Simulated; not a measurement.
# Si4Yb4Ir3Rh, PBE: a self-consistent calculation at fixed positions

Program: an electronic-structure code (development build), plane waves with its own PAW datasets. The cell is a crystal's, with a point defect. It was generated, and needn't be a real material.

## Input

Lengths are in Å, energies in eV and positions fractional. Keys for the starting density, mixing and convergence are left out.

```yaml
crystal:
  lattice:
    - [6.382835, -0.05, 0.169185]
    - [-0.031037, 4.186748, -0.045721]
    - [0.188355, -0.082001, 7.22232]
  atoms:
    - { symbol: Si, position: [0.250331, 0.266425, 0.102725] }
    - { symbol: Si, position: [0.29778, 0.747369, 0.632458] }
    - { symbol: Si, position: [0.685389, 0.277391, 0.371482] }
    - { symbol: Si, position: [0.77952, 0.743909, 0.890322] }
    - { symbol: Yb, position: [0.980727, 0.303244, 0.703204] }
    - { symbol: Yb, position: [0.499331, 0.762684, 0.188758] }
    - { symbol: Yb, position: [0.526755, 0.260007, 0.822703] }
    - { symbol: Yb, position: [0.99009, 0.764279, 0.339119] }
    - { symbol: Ir, position: [0.338407, 0.25332, 0.472499] }
    - { symbol: Ir, position: [0.180011, 0.778448, 0.924931] }
    - { symbol: Ir, position: [0.843077, 0.258561, 0.061376] }
    - { symbol: Rh, position: [0.667264, 0.744743, 0.579755] }
kpoints:
  mp_grid: { grid: [3, 4, 3], shift: [0.0, 0.5, 0.0] }
magnetization:
  spin_polarized: false
scf:
  occupations: { method: fermi_dirac }
  lower_state_search: "off"
hamiltonian:
  pseudopotentials: { kind: paw }
  xc: pbe
basis:
  ecutwfc: 420
```

## Result

- Free energy: -99939.4576 eV per cell, -8328.2881 eV per atom (its zero depends on the PAW datasets)
- Energy extrapolated to zero smearing: -99939.1903 eV per cell
- Valence electrons: 180
- k-points at the start of the run: 18
- Spin: not polarised

Electrons near each atom are the smooth valence density's integral over a sphere (radii in Å: Si 1.40, Yb 1.40, Ir 1.40, Rh 1.40). The spheres may overlap, only waves up to 11 Å⁻¹ are summed, and the values aren't ionic charges.

| Atom | Electrons |
|---|---|
| Si 1 | 3.69 |
| Si 2 | 4.27 |
| Si 3 | 3.96 |
| Si 4 | 4.00 |
| Yb 5 | 22.45 |
| Yb 6 | 22.37 |
| Yb 7 | 22.50 |
| Yb 8 | 22.24 |
| Ir 9 | 16.31 |
| Ir 10 | 16.30 |
| Ir 11 | 16.25 |
| Rh 12 | 16.68 |

Long-wave Fourier components of the smooth valence density, as its integral over the cell times exp(-iG·r), in electrons:

| h k l | d, Å | Re | Im |
|---|---|---|---|
| 0 0 1 | 7.213 | -0.26 | 8.04 |
| 1 0 0 | 6.376 | -2.32 | 6.77 |
| 1 0 1 | 4.906 | -8.02 | 1.46 |
| 1 0 -1 | 4.658 | -4.19 | -0.84 |
| 0 1 0 | 4.186 | -4.16 | 1.26 |
| 0 1 -1 | 3.655 | -40.0 | 2.53 |
| 0 0 2 | 3.607 | -13.9 | 3.01 |
| 0 1 1 | 3.587 | 45.4 | -13.9 |
| 1 -1 0 | 3.522 | -6.95 | -3.25 |
| 1 1 0 | 3.476 | -0.29 | -3.68 |
| 1 -1 1 | 3.226 | -28.2 | -3.35 |
| 1 0 2 | 3.212 | 17.8 | 0.63 |
| 2 0 0 | 3.188 | 40.6 | 2.37 |
| 1 1 1 | 3.144 | 32.6 | -7.64 |

This state isn't known to be the ground state.
